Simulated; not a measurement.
# Ir7Lu8Si8, r2SCAN: a self-consistent calculation at fixed positions

Program: an electronic-structure code (development build), plane waves with its own PAW datasets. The cell is a crystal's, with a point defect. It was generated, and needn't be a real material.

## Input

Lengths are in Å, energies in eV and positions fractional. Keys for the starting density, mixing and convergence are left out.

```yaml
crystal:
  lattice:
    - [6.503929, 3.959562, -0.057928]
    - [-6.528386, 3.99889, -0.105508]
    - [0.026606, -0.14697, 7.131382]
  atoms:
    - { symbol: Ir, position: [0.812152, 0.459105, 0.439895] }
    - { symbol: Ir, position: [0.308921, 0.95591, 0.437883] }
    - { symbol: Ir, position: [0.456958, 0.296702, 0.945626] }
    - { symbol: Ir, position: [0.957234, 0.819302, 0.927412] }
    - { symbol: Ir, position: [0.055128, 0.195334, 0.059277] }
    - { symbol: Ir, position: [0.710765, 0.048756, 0.571609] }
    - { symbol: Ir, position: [0.19288, 0.527025, 0.569905] }
    - { symbol: Lu, position: [0.111561, 0.124177, 0.697628] }
    - { symbol: Lu, position: [0.644618, 0.637399, 0.682921] }
    - { symbol: Lu, position: [0.650607, 0.138678, 0.195377] }
    - { symbol: Lu, position: [0.117388, 0.595346, 0.173218] }
    - { symbol: Lu, position: [0.857269, 0.378179, 0.808066] }
    - { symbol: Lu, position: [0.364352, 0.869268, 0.817662] }
    - { symbol: Lu, position: [0.380899, 0.371341, 0.310191] }
    - { symbol: Lu, position: [0.887419, 0.886617, 0.317713] }
    - { symbol: Si, position: [0.237275, 0.033436, 0.111696] }
    - { symbol: Si, position: [0.734387, 0.522202, 0.109597] }
    - { symbol: Si, position: [0.521837, 0.241122, 0.615543] }
    - { symbol: Si, position: [0.007523, 0.734397, 0.618121] }
    - { symbol: Si, position: [0.973976, 0.27384, 0.38106] }
    - { symbol: Si, position: [0.472879, 0.786694, 0.385527] }
    - { symbol: Si, position: [0.289757, 0.490854, 0.881865] }
    - { symbol: Si, position: [0.785066, 0.999897, 0.870197] }
kpoints:
  mp_grid: { grid: [3, 3, 3], shift: [0.5, 0.5, 0.0] }
magnetization:
  spin_polarized: false
scf:
  occupations: { method: fermi_dirac, width: 0.0626 }
  lower_state_search: "off"
hamiltonian:
  pseudopotentials: { kind: paw }
  xc: r2scan
basis:
  ecutwfc: 500
```

## Result

- Free energy: -206723.0628 eV per cell, -8987.9593 eV per atom (its zero depends on the PAW datasets)
- Energy extrapolated to zero smearing: -206723.0032 eV per cell
- Valence electrons: 351
- k-points at the start of the run: 14
- Spin: not polarised

Electrons near each atom are the smooth valence density's integral over a sphere (radii in Å: Ir 1.40, Lu 1.40, Si 1.40). The spheres may overlap, only waves up to 11 Å⁻¹ are summed, and the values aren't ionic charges.

| Atom | Electrons |
|---|---|
| Ir 1 | 16.57 |
| Ir 2 | 16.45 |
| Ir 3 | 16.53 |
| Ir 4 | 16.55 |
| Ir 5 | 16.58 |
| Ir 6 | 16.54 |
| Ir 7 | 16.39 |
| Lu 8 | 23.34 |
| Lu 9 | 23.23 |
| Lu 10 | 23.26 |
| Lu 11 | 23.17 |
| Lu 12 | 23.28 |
| Lu 13 | 23.10 |
| Lu 14 | 23.16 |
| Lu 15 | 23.13 |
| Si 16 | 4.34 |
| Si 17 | 3.91 |
| Si 18 | 4.07 |
| Si 19 | 4.23 |
| Si 20 | 4.43 |
| Si 21 | 4.08 |
| Si 22 | 3.88 |
| Si 23 | 4.34 |

Long-wave Fourier components of the smooth valence density, as its integral over the cell times exp(-iG·r), in electrons:

| h k l | d, Å | Re | Im |
|---|---|---|---|
| 0 0 1 | 7.127 | -12.4 | 9.35 |
| 0 1 0 | 6.807 | 4.45 | -21.4 |
| 1 0 0 | 6.771 | 23.0 | 1.93 |
| 1 -1 0 | 6.516 | -5.88 | -10.7 |
| 0 1 -1 | 5.021 | 15.1 | -14.4 |
| 1 0 -1 | 4.987 | 14.6 | -7.30 |
| 1 0 1 | 4.834 | 7.55 | -11.4 |
| 0 1 1 | 4.829 | -9.69 | -11.1 |
| 1 -1 1 | 4.826 | -10.9 | -6.52 |
| 1 -1 -1 | 4.792 | -9.37 | -14.5 |
| 1 1 0 | 3.977 | 3.53 | 11.4 |
| 1 -2 0 | 3.822 | 2.23 | 7.39 |
| 2 -1 0 | 3.803 | 15.2 | 9.36 |
| 0 0 2 | 3.563 | -48.5 | 7.53 |

This state isn't known to be the ground state.
